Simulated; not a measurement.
# Ba3MgTa2O9, a composed functional: a self-consistent calculation at fixed positions

Program: an electronic-structure code (development build), plane waves with its own PAW datasets. The cell matches entry 4000400 of the Crystallography Open Database, at 1.020 times its volume per atom.

## Input

Lengths are in Å, energies in eV and positions fractional. Keys for the starting density, mixing and convergence are left out.

```yaml
crystal:
  lattice:
    - [5.812196, 0.0, 0.0]
    - [-2.906093, 5.033509, 0.0]
    - [0.0, 0.0, 7.140872]
  atoms:
    - { symbol: Ba, position: [0.33333, 0.66667, 0.665] }
    - { symbol: Ba, position: [0.66667, 0.33333, 0.335] }
    - { symbol: Ba, position: [0.0, 0.0, 0.0] }
    - { symbol: Mg, position: [0.0, 0.0, 0.5] }
    - { symbol: Ta, position: [0.33333, 0.66667, 0.1776] }
    - { symbol: Ta, position: [0.66667, 0.33333, 0.8224] }
    - { symbol: O, position: [0.5, 0.0, 0.0] }
    - { symbol: O, position: [0.0, 0.5, 0.0] }
    - { symbol: O, position: [0.5, 0.5, 0.0] }
    - { symbol: O, position: [0.17082, 0.34164, 0.32515] }
    - { symbol: O, position: [0.65836, 0.82918, 0.32515] }
    - { symbol: O, position: [0.17082, 0.82918, 0.32515] }
    - { symbol: O, position: [0.34164, 0.17082, 0.67485] }
    - { symbol: O, position: [0.82918, 0.65836, 0.67485] }
    - { symbol: O, position: [0.82918, 0.17082, 0.67485] }
kpoints:
  mp_grid: { grid: [4, 4, 3], shift: [0.0, 0.0, 0.5] }
magnetization:
  spin_polarized: false
scf:
  occupations: { method: fermi_dirac }
  lower_state_search: "off"
hamiltonian:
  pseudopotentials: { kind: paw }
  xc: { exchange: r2scan, correlation: pbe }
basis:
  ecutwfc: 500
```

## Result

- Free energy: -44846.7333 eV per cell, -2989.7822 eV per atom (its zero depends on the PAW datasets)
- Energy extrapolated to zero smearing: -44846.7333 eV per cell
- Valence electrons: 120
- k-points at the start of the run: 9
- Spin: not polarised

Electrons near each atom are the smooth valence density's integral over a sphere (radii in Å: Ba 1.40, Mg 1.40, Ta 1.40, O 0.95). The spheres may overlap, only waves up to 11 Å⁻¹ are summed, and the values aren't ionic charges.

| Atom | Electrons |
|---|---|
| Ba 1 | 7.38 |
| Ba 2 | 7.38 |
| Ba 3 | 7.38 |
| Mg 4 | 9.42 |
| Ta 5 | 11.74 |
| Ta 6 | 11.74 |
| O 7 | 5.78 |
| O 8 | 5.78 |
| O 9 | 5.78 |
| O 10 | 5.78 |
| O 11 | 5.78 |
| O 12 | 5.78 |
| O 13 | 5.78 |
| O 14 | 5.78 |
| O 15 | 5.78 |

Long-wave Fourier components of the smooth valence density, as its integral over the cell times exp(-iG·r), in electrons:

| h k l | d, Å | Re | Im |
|---|---|---|---|
| 0 0 1 | 7.141 | 2.01 | 0.00 |
| 1 0 0 | 5.034 | -2.12 | 0.00 |
| 1 -1 0 | 5.034 | -2.12 | 0.00 |
| 0 1 0 | 5.034 | -2.12 | 0.00 |
| 1 0 1 | 4.114 | -24.7 | 0.00 |
| 1 0 -1 | 4.114 | 3.05 | 0.00 |
| 1 -1 1 | 4.114 | 3.05 | 0.00 |
| 1 -1 -1 | 4.114 | -24.7 | 0.00 |
| 0 1 1 | 4.114 | 3.05 | 0.00 |
| 0 1 -1 | 4.114 | -24.7 | 0.00 |
| 0 0 2 | 3.570 | -4.28 | 0.00 |
| 0 1 2 | 2.912 | 15.6 | 0.00 |
| 0 1 -2 | 2.912 | 2.35 | 0.00 |
| 1 0 2 | 2.912 | 2.35 | 0.00 |

This state isn't known to be the ground state.
